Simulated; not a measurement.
# Cr2F6K2, PBEsol +U: a self-consistent calculation at fixed positions

Program: an electronic-structure code (development build), plane waves with its own PAW datasets. The cell is a known structure type with other elements put in, at an estimated volume. It was generated, and needn't be a real material.

## Input

Lengths are in Å, energies in eV and positions fractional. Keys for the starting density, mixing and convergence are left out.

```yaml
crystal:
  lattice:
    - [0.0, 4.28342322, 4.28342322]
    - [4.28342322, 0.0, 4.28342322]
    - [4.28342322, 4.28342322, 0.0]
  atoms:
    - { symbol: Cr, position: [0.0, 0.0, 0.0], spin: 4.0 }
    - { symbol: Cr, position: [0.5, 0.5, 0.5], spin: 4.0 }
    - { symbol: F, position: [0.75, 0.25, 0.25] }
    - { symbol: F, position: [0.25, 0.75, 0.75] }
    - { symbol: F, position: [0.25, 0.75, 0.25] }
    - { symbol: F, position: [0.75, 0.25, 0.75] }
    - { symbol: F, position: [0.25, 0.25, 0.75] }
    - { symbol: F, position: [0.75, 0.75, 0.25] }
    - { symbol: K, position: [0.25, 0.25, 0.25] }
    - { symbol: K, position: [0.75, 0.75, 0.75] }
kpoints:
  mp_grid: { grid: [4, 4, 4], shift: [0.0, 0.0, 0.0] }
magnetization:
  spin_polarized: true
scf:
  occupations: { method: fermi_dirac, width: 0.0226 }
hamiltonian:
  pseudopotentials: { kind: paw }
  xc: pbesol
  hubbard:
    projectors: all-electron-ortho-atomic
    sites: [{ species: Cr, l: d, u_eff: 2.42 }]
basis:
  ecutwfc: 420
```

## Result

- Free energy: -14538.4688 eV per cell, -1453.8469 eV per atom (its zero depends on the PAW datasets)
- Energy extrapolated to zero smearing: -14538.4687 eV per cell
- Valence electrons: 88
- k-points at the start of the run: 36 (the crystal's symmetry wasn't imposed)
- Spin: collinear
- Total spin moment of the cell: about 8.0 μB

Electrons near each atom are the smooth valence density's integral over a sphere (radii in Å: Cr 1.40, F 0.96, K 1.40). The spheres may overlap, only waves up to 11 Å⁻¹ are summed, and the values aren't ionic charges. The spin moments are the program's own, from other spheres that don't overlap.

| Atom | Electrons | Spin moment, μB |
|---|---|---|
| Cr 1 | 13.06 | 3.28 |
| Cr 2 | 13.06 | 3.28 |
| F 3 | 6.69 | 0.01 |
| F 4 | 6.69 | 0.01 |
| F 5 | 6.69 | 0.01 |
| F 6 | 6.69 | 0.01 |
| F 7 | 6.69 | 0.01 |
| F 8 | 6.69 | 0.01 |
| K 9 | 7.80 | 0.00 |
| K 10 | 7.80 | 0.00 |

Long-wave Fourier components of the smooth valence density, as its integral over the cell times exp(-iG·r), in electrons:

| h k l | d, Å | Re | Im |
|---|---|---|---|
| 0 1 1 | 4.283 | 21.9 | 0.00 |
| 1 0 1 | 4.283 | 21.8 | 0.00 |
| 1 1 0 | 4.283 | 21.8 | 0.00 |
| 0 1 -1 | 3.029 | 17.9 | 0.00 |
| 1 0 -1 | 3.029 | 17.9 | 0.00 |
| 1 1 2 | 3.029 | 17.9 | 0.00 |
| 1 -1 0 | 3.029 | 17.9 | 0.00 |
| 1 2 1 | 3.029 | 17.9 | 0.00 |
| 2 1 1 | 3.029 | 17.9 | 0.00 |
| 0 1 2 | 2.583 | -0.09 | 0.00 |
| 0 2 1 | 2.583 | -0.09 | 0.00 |
| 1 0 2 | 2.583 | 0.09 | 0.00 |
| 1 2 2 | 2.583 | -0.09 | 0.00 |
| 1 -1 1 | 2.583 | 0.09 | 0.00 |

This state isn't known to be the ground state.
